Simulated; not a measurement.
# NiPt, a composed functional: a self-consistent calculation at fixed positions

Program: an electronic-structure code (development build), plane waves with its own PAW datasets. The cell is a known structure type with other elements put in, then strained and with its atoms displaced. It was generated, and needn't be a real material.

## Input

Lengths are in Å, energies in eV and positions fractional. Keys for the starting density, mixing and convergence are left out.

```yaml
crystal:
  lattice:
    - [-0.025176, 2.315992, 2.309228]
    - [2.263294, 0.008907, 2.275145]
    - [2.294042, 2.312657, -0.021842]
  atoms:
    - { symbol: Ni, position: [0.513241, 0.51817, 0.474351] }
    - { symbol: Pt, position: [0.965519, 0.00994, 0.01385] }
kpoints:
  mp_grid: { grid: [4, 4, 4], shift: [0, 0, 0] }
magnetization:
  spin_polarized: false
scf:
  occupations: { method: fermi_dirac }
hamiltonian:
  pseudopotentials: { kind: paw }
  xc:
    exchange: hjs_pbesol
    correlation: pbesol
    exx: { coeff: 0.157, omega: 0.273 }
basis:
  ecutwfc: 420
```

## Result

The hybrid ran on the mesh above. Its free energy and density were then corrected to a 7×7×7 mesh, by adding the change that a PBEsol run showed between the two meshes.

- Free energy: -18215.6193 eV per cell, -9107.8096 eV per atom (its zero depends on the PAW datasets)
- Valence electrons: 36
- k-points at the start of the run: 36
- Spin: not polarised

Electrons near each atom are the smooth valence density's integral over a sphere (radii in Å: Ni 1.38, Pt 1.40). The spheres may overlap, only waves up to 11 Å⁻¹ are summed, and the values aren't ionic charges.

| Atom | Electrons |
|---|---|
| Ni 1 | 18.87 |
| Pt 2 | 17.50 |

Long-wave Fourier components of the smooth valence density, as its integral over the cell times exp(-iG·r), in electrons:

| h k l | d, Å | Re | Im |
|---|---|---|---|
| 1 0 0 | 2.681 | -3.37 | 3.16 |
| 0 0 1 | 2.676 | -3.06 | -2.91 |
| 1 1 1 | 2.642 | -3.25 | 1.11 |
| 0 1 0 | 2.629 | -3.19 | 0.86 |
| 1 0 1 | 2.310 | 19.6 | 1.94 |
| 1 1 0 | 2.303 | 19.3 | -1.07 |
| 0 1 1 | 2.291 | 19.4 | -0.63 |
| 1 0 -1 | 1.644 | 12.5 | -0.83 |
| 2 1 1 | 1.635 | 12.6 | 0.15 |
| 1 1 2 | 1.629 | 12.7 | 0.99 |
| 0 1 -1 | 1.626 | 12.4 | -2.24 |
| 1 -1 0 | 1.625 | 12.6 | 1.41 |
| 1 2 1 | 1.605 | 12.4 | -1.25 |
| 2 1 0 | 1.399 | -4.37 | 2.95 |

This state isn't known to be the ground state.
